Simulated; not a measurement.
# O6Tl6F2C2, a composed functional: a self-consistent calculation at fixed positions

Program: an electronic-structure code (development build), plane waves with its own PAW datasets. The cell is strained, with displaced atoms. It was generated, and needn't be a real material.

## Input

Lengths are in Å, energies in eV and positions fractional. Keys for the starting density, mixing and convergence are left out.

```yaml
crystal:
  lattice:
    - [3.861833, 6.476786, -0.015041]
    - [-3.700188, 6.442874, 0.065929]
    - [-0.065434, 0.024598, 6.117323]
  atoms:
    - { symbol: O, position: [0.674388, 0.505885, 0.257324] }
    - { symbol: O, position: [0.321726, 0.496956, 0.750266] }
    - { symbol: O, position: [0.811425, 0.165816, 0.253625] }
    - { symbol: O, position: [0.185297, 0.832214, 0.754155] }
    - { symbol: O, position: [0.013654, 0.298535, 0.246981] }
    - { symbol: O, position: [0.982937, 0.692184, 0.7467] }
    - { symbol: Tl, position: [0.253199, 0.897423, 0.252787] }
    - { symbol: Tl, position: [0.751191, 0.089949, 0.745636] }
    - { symbol: Tl, position: [0.852809, 0.743865, 0.252667] }
    - { symbol: Tl, position: [0.150853, 0.245943, 0.740435] }
    - { symbol: F, position: [0.509415, 0.001727, 0.003268] }
    - { symbol: F, position: [0.497414, 0.010173, 0.49464] }
    - { symbol: C, position: [0.835591, 0.322726, 0.252679] }
    - { symbol: C, position: [0.171742, 0.671987, 0.755658] }
    - { symbol: Tl, position: [0.403977, 0.349177, 0.252693] }
    - { symbol: Tl, position: [0.584781, 0.665968, 0.74488] }
kpoints:
  mp_grid: { grid: [3, 3, 3], shift: [0.0, 0.0, 0.5] }
magnetization:
  spin_polarized: false
scf:
  occupations: { method: gaussian, width: 0.0271 }
  lower_state_search: "off"
hamiltonian:
  pseudopotentials: { kind: paw }
  xc:
    exchange: { pbe: { weight: 1.0, kappa: 1.208, mu: 0.2595 } }
    correlation: { pbe: { weight: 1.0, beta: 0.0762 } }
basis:
  ecutwfc: 420
```

## Result

- Free energy: -74666.4716 eV per cell, -4666.6545 eV per atom (its zero depends on the PAW datasets)
- Energy extrapolated to zero smearing: -74666.4716 eV per cell
- Valence electrons: 136
- k-points at the start of the run: 14
- Spin: not polarised

Electrons near each atom are the smooth valence density's integral over a sphere (radii in Å: O 0.95, Tl 1.40, F 0.96, C 1.06). The spheres may overlap, only waves up to 11 Å⁻¹ are summed, and the values aren't ionic charges.

| Atom | Electrons |
|---|---|
| O 1 | 5.90 |
| O 2 | 6.01 |
| O 3 | 5.97 |
| O 4 | 6.01 |
| O 5 | 5.97 |
| O 6 | 5.84 |
| Tl 7 | 11.14 |
| Tl 8 | 11.15 |
| Tl 9 | 11.13 |
| Tl 10 | 11.13 |
| F 11 | 6.65 |
| F 12 | 6.65 |
| C 13 | 6.08 |
| C 14 | 6.13 |
| Tl 15 | 11.14 |
| Tl 16 | 11.14 |

Long-wave Fourier components of the smooth valence density, as its integral over the cell times exp(-iG·r), in electrons:

| h k l | d, Å | Re | Im |
|---|---|---|---|
| 1 0 0 | 6.574 | -5.13 | -0.43 |
| 0 1 0 | 6.476 | 6.90 | 0.76 |
| 1 1 0 | 6.459 | -3.64 | 0.78 |
| 0 0 1 | 6.116 | -2.02 | -0.39 |
| 1 0 -1 | 4.511 | -9.31 | -0.13 |
| 0 1 1 | 4.498 | -10.1 | 1.81 |
| 1 1 1 | 4.459 | -8.05 | 0.17 |
| 1 0 1 | 4.446 | 9.49 | 0.20 |
| 1 1 -1 | 4.423 | 8.62 | 0.99 |
| 0 1 -1 | 4.397 | 10.4 | -0.20 |
| 1 -1 0 | 3.780 | -1.61 | 1.33 |
| 2 1 0 | 3.770 | -0.21 | -1.25 |
| 1 2 0 | 3.715 | -2.22 | 0.42 |
| 2 0 0 | 3.287 | -6.96 | 0.50 |

This state isn't known to be the ground state.
